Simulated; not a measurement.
# O6H2Y2Ga, PBE: a self-consistent calculation at fixed positions

Program: an electronic-structure code (development build), plane waves with its own PAW datasets. The cell is a crystal's, with a point defect. It was generated, and needn't be a real material.

## Input

Lengths are in Å, energies in eV and positions fractional. Keys for the starting density, mixing and convergence are left out.

```yaml
crystal:
  lattice:
    - [6.400334, 0.060531, -0.045683]
    - [0.048478, 5.089128, 0.047176]
    - [-1.325169, 0.024703, 3.935563]
  atoms:
    - { symbol: O, position: [0.392452, 0.245592, 0.339945] }
    - { symbol: O, position: [0.623536, 0.735129, 0.690206] }
    - { symbol: H, position: [0.248318, 0.252216, 0.964522] }
    - { symbol: H, position: [0.739824, 0.760466, 0.999949] }
    - { symbol: "Y", position: [0.776561, 0.259496, 0.611982] }
    - { symbol: "Y", position: [0.218476, 0.732213, 0.356712] }
    - { symbol: O, position: [0.179342, 0.010448, 0.86756] }
    - { symbol: O, position: [0.826762, 0.524745, 0.162039] }
    - { symbol: O, position: [0.815162, 0.981907, 0.168467] }
    - { symbol: O, position: [0.184948, 0.480734, 0.843436] }
    - { symbol: Ga, position: [0.690606, 0.751417, 0.248794] }
kpoints:
  mp_grid: { grid: [3, 4, 5], shift: [0.5, 0.5, 0.5] }
magnetization:
  spin_polarized: false
scf:
  occupations: { method: fermi_dirac }
hamiltonian:
  pseudopotentials: { kind: paw }
  xc: pbe
total_charge: -2
basis:
  ecutwfc: 420
```

## Result

- Free energy: -14894.1950 eV per cell, -1354.0177 eV per atom (its zero depends on the PAW datasets)
- Energy extrapolated to zero smearing: -14894.1657 eV per cell
- Valence electrons: 75
- k-points at the start of the run: 30
- Spin: not polarised

Electrons near each atom are the smooth valence density's integral over a sphere (radii in Å: O 0.95, H 0.66, Y 1.40, Ga 1.40). The spheres may overlap, only waves up to 11 Å⁻¹ are summed, and the values aren't ionic charges.

| Atom | Electrons |
|---|---|
| O 1 | 5.61 |
| O 2 | 5.76 |
| H 3 | 0.70 |
| H 4 | 1.09 |
| Y 5 | 8.90 |
| Y 6 | 8.82 |
| O 7 | 5.67 |
| O 8 | 6.04 |
| O 9 | 6.06 |
| O 10 | 5.70 |
| Ga 11 | 15.87 |

Long-wave Fourier components of the smooth valence density, as its integral over the cell times exp(-iG·r), in electrons:

| h k l | d, Å | Re | Im |
|---|---|---|---|
| 1 0 0 | 6.050 | -0.09 | 10.8 |
| 0 1 0 | 5.088 | -1.54 | 11.4 |
| 1 1 0 | 3.941 | -6.68 | -2.68 |
| 1 0 -1 | 3.930 | -2.89 | -4.66 |
| 0 0 1 | 3.925 | -1.01 | -11.3 |
| 1 -1 0 | 3.849 | 6.43 | 3.19 |
| 0 1 1 | 3.137 | 11.9 | 1.17 |
| 1 -1 -1 | 3.115 | 11.1 | 7.23 |
| 1 1 -1 | 3.105 | -12.3 | -9.35 |
| 0 1 -1 | 3.080 | -9.37 | 2.84 |
| 2 0 0 | 3.025 | -28.1 | -6.50 |
| 2 0 -1 | 2.896 | -11.9 | -7.83 |
| 1 0 1 | 2.891 | 15.5 | 1.57 |
| 2 1 0 | 2.628 | 16.0 | -7.14 |

This state isn't known to be the ground state.
